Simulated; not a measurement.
# SiCo2Mn, BLYP: a self-consistent calculation at fixed positions

Program: an electronic-structure code (development build), plane waves with its own PAW datasets. The cell is a known structure type with other elements put in, at an estimated volume. It was generated, and needn't be a real material.

## Input

Lengths are in Å, energies in eV and positions fractional. Keys for the starting density, mixing and convergence are left out.

```yaml
crystal:
  lattice:
    - [0.0, 2.81539071, 2.81539071]
    - [2.81539071, 0.0, 2.81539071]
    - [2.81539071, 2.81539071, 0.0]
  atoms:
    - { symbol: Si, position: [0.5, 0.5, 0.5] }
    - { symbol: Co, position: [0.25, 0.25, 0.25] }
    - { symbol: Co, position: [0.75, 0.75, 0.75] }
    - { symbol: Mn, position: [0.0, 0.0, 0.0] }
kpoints:
  mp_grid: { grid: [6, 6, 6], shift: [0.0, 0.0, 0.0] }
magnetization:
  spin_polarized: false
scf:
  occupations: { method: tetrahedron }
  lower_state_search: "off"
hamiltonian:
  pseudopotentials: { kind: paw }
  xc: blyp
basis:
  ecutwfc: 420
```

## Result

- Free energy: -14813.6395 eV per cell, -3703.4099 eV per atom (its zero depends on the PAW datasets)
- Valence electrons: 53
- k-points at the start of the run: 16
- Spin: not polarised

Electrons near each atom are the smooth valence density's integral over a sphere (radii in Å: Si 1.40, Co 1.39, Mn 1.40). The spheres may overlap, only waves up to 11 Å⁻¹ are summed, and the values aren't ionic charges.

| Atom | Electrons |
|---|---|
| Si 1 | 3.83 |
| Co 2 | 17.13 |
| Co 3 | 17.13 |
| Mn 4 | 14.97 |

Long-wave Fourier components of the smooth valence density, as its integral over the cell times exp(-iG·r), in electrons:

| h k l | d, Å | Re | Im |
|---|---|---|---|
| 0 0 1 | 3.251 | 9.61 | 0.00 |
| 0 1 0 | 3.251 | 9.61 | 0.00 |
| 1 0 0 | 3.251 | 9.61 | 0.00 |
| 1 1 1 | 3.251 | 9.61 | 0.00 |
| 0 1 1 | 2.815 | -13.6 | 0.00 |
| 1 0 1 | 2.815 | -13.6 | 0.00 |
| 1 1 0 | 2.815 | -13.6 | 0.00 |
| 0 1 -1 | 1.991 | 26.5 | 0.00 |
| 1 0 -1 | 1.991 | 26.5 | 0.00 |
| 1 1 2 | 1.991 | 26.5 | 0.00 |
| 1 -1 0 | 1.991 | 26.5 | 0.00 |
| 1 2 1 | 1.991 | 26.5 | 0.00 |
| 2 1 1 | 1.991 | 26.5 | 0.00 |
| 0 1 2 | 1.698 | 6.34 | 0.00 |

This state isn't known to be the ground state.
